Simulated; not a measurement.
# ReO6Er2Zn, PBE: a self-consistent calculation at fixed positions

Program: an electronic-structure code (development build), plane waves with its own PAW datasets. The cell is a known structure type with other elements put in, then strained and with its atoms displaced. It was generated, and needn't be a real material.

## Input

Lengths are in Å, energies in eV and positions fractional. Keys for the starting density, mixing and convergence are left out.

```yaml
crystal:
  lattice:
    - [0.027042, 5.390291, 0.038078]
    - [5.332053, 0.027042, -0.008641]
    - [2.685748, 2.681345, -3.789506]
  atoms:
    - { symbol: Re, position: [0.494824, 0.494295, 0.013117] }
    - { symbol: O, position: [0.244254, 0.264878, 0.492052] }
    - { symbol: O, position: [0.751586, 0.730732, 0.514647] }
    - { symbol: O, position: [0.220717, 0.311497, 0.981956] }
    - { symbol: O, position: [0.29738, 0.783109, 0.986909] }
    - { symbol: O, position: [0.784643, 0.703132, 0.008273] }
    - { symbol: O, position: [0.683833, 0.200074, 0.038406] }
    - { symbol: Er, position: [0.756045, 0.248602, 0.4811] }
    - { symbol: Er, position: [0.242409, 0.747125, 0.530971] }
    - { symbol: Zn, position: [0.973755, 0.994283, 0.021348] }
kpoints:
  mp_grid: { grid: [4, 4, 5], shift: [0.0, 0.0, 0.0] }
magnetization:
  spin_polarized: false
scf:
  occupations: { method: fermi_dirac }
  lower_state_search: "off"
hamiltonian:
  pseudopotentials: { kind: paw }
  xc: pbe
basis:
  ecutwfc: 420
```

## Result

- Free energy: -41769.1995 eV per cell, -4176.9199 eV per atom (its zero depends on the PAW datasets)
- Energy extrapolated to zero smearing: -41768.6352 eV per cell
- Valence electrons: 107
- k-points at the start of the run: 42
- Spin: not polarised

Electrons near each atom are the smooth valence density's integral over a sphere (radii in Å: Re 1.40, O 0.95, Er 1.40, Zn 1.40). The spheres may overlap, only waves up to 11 Å⁻¹ are summed, and the values aren't ionic charges.

| Atom | Electrons |
|---|---|
| Re 1 | 15.42 |
| O 2 | 5.84 |
| O 3 | 5.82 |
| O 4 | 5.83 |
| O 5 | 5.82 |
| O 6 | 5.83 |
| O 7 | 5.86 |
| Er 8 | 20.01 |
| Er 9 | 20.05 |
| Zn 10 | 12.56 |

Long-wave Fourier components of the smooth valence density, as its integral over the cell times exp(-iG·r), in electrons:

| h k l | d, Å | Re | Im |
|---|---|---|---|
| 1 0 0 | 4.428 | -0.92 | 1.02 |
| 0 1 1 | 4.373 | -7.59 | -0.34 |
| 1 0 1 | 4.369 | 3.02 | 0.77 |
| 0 1 0 | 4.359 | -3.03 | 0.29 |
| 1 1 1 | 3.810 | -4.68 | 1.81 |
| 0 0 1 | 3.804 | -3.60 | -1.10 |
| 1 -1 0 | 3.771 | -5.33 | 1.63 |
| 1 1 0 | 2.702 | 32.2 | 3.64 |
| 1 -1 -1 | 2.695 | 32.5 | 2.54 |
| 2 0 1 | 2.695 | 35.8 | 0.44 |
| 1 1 2 | 2.682 | 32.4 | -2.97 |
| 0 2 1 | 2.666 | 35.3 | -0.60 |
| 1 -1 1 | 2.662 | 31.9 | -0.69 |
| 2 1 1 | 2.309 | -3.46 | 1.10 |

This state isn't known to be the ground state.
